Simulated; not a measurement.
# Au2In2LuLa3, a composed functional: a self-consistent calculation at fixed positions

Program: an electronic-structure code (development build), plane waves with its own PAW datasets. The cell is a stack of two films. It was generated, and needn't be a real material.

## Input

Lengths are in Å, energies in eV and positions fractional. Keys for the starting density, mixing and convergence are left out.

```yaml
crystal:
  lattice:
    - [5.073376, 0.077996, 0.067205]
    - [0.077996, 4.959443, 0.075148]
    - [0.125513, 0.140348, 9.349423]
  atoms:
    - { symbol: Au, position: [0.609209, 0.678483, 0.095773] }
    - { symbol: Au, position: [0.086919, 0.148517, 0.086624] }
    - { symbol: In, position: [0.586259, 0.135037, 0.272487] }
    - { symbol: Lu, position: [0.123393, 0.615703, 0.256218] }
    - { symbol: La, position: [0.760009, 0.428973, 0.53843] }
    - { symbol: La, position: [0.788627, 0.952431, 0.831964] }
    - { symbol: La, position: [0.290107, 0.958137, 0.534235] }
    - { symbol: In, position: [0.256374, 0.440859, 0.843533] }
kpoints:
  mp_grid: { grid: [4, 4, 2], shift: [0.5, 0.0, 0.5] }
magnetization:
  spin_polarized: false
scf:
  occupations: { method: fermi_dirac, width: 0.0491 }
  lower_state_search: "off"
hamiltonian:
  pseudopotentials: { kind: paw }
  xc: { exchange: { pbe: 0.87, rpbe: 0.13 }, correlation: lyp }
basis:
  ecutwfc: 420
```

## Result

- Free energy: -70926.3763 eV per cell, -8865.7970 eV per atom (its zero depends on the PAW datasets)
- Energy extrapolated to zero smearing: -70926.3520 eV per cell
- Valence electrons: 122
- k-points at the start of the run: 16
- Spin: not polarised

Electrons near each atom are the smooth valence density's integral over a sphere (radii in Å: Au 1.40, In 1.40, Lu 1.40, La 1.40). The spheres may overlap, only waves up to 11 Å⁻¹ are summed, and the values aren't ionic charges.

| Atom | Electrons |
|---|---|
| Au 1 | 17.87 |
| Au 2 | 17.87 |
| In 3 | 11.56 |
| Lu 4 | 22.87 |
| La 5 | 8.33 |
| La 6 | 8.24 |
| La 7 | 8.35 |
| In 8 | 11.46 |

Long-wave Fourier components of the smooth valence density, as its integral over the cell times exp(-iG·r), in electrons:

| h k l | d, Å | Re | Im |
|---|---|---|---|
| 0 0 1 | 9.344 | 20.2 | -32.3 |
| 1 0 0 | 5.070 | 7.49 | -10.9 |
| 0 1 0 | 4.956 | -8.76 | 4.91 |
| 0 0 2 | 4.672 | -12.7 | -14.4 |
| 1 0 1 | 4.506 | -1.64 | -6.99 |
| 0 1 1 | 4.433 | 8.77 | 7.03 |
| 1 0 -1 | 4.409 | 9.24 | 4.03 |
| 0 1 -1 | 4.326 | -9.82 | -4.14 |
| 1 1 0 | 3.599 | -5.94 | 4.27 |
| 1 -1 0 | 3.491 | -1.41 | 12.3 |
| 1 0 2 | 3.481 | -0.36 | 9.00 |
| 0 1 2 | 3.451 | 14.6 | -11.3 |
| 1 1 1 | 3.405 | -0.77 | -5.87 |
| 1 0 -2 | 3.392 | -11.4 | 9.78 |

This state isn't known to be the ground state.
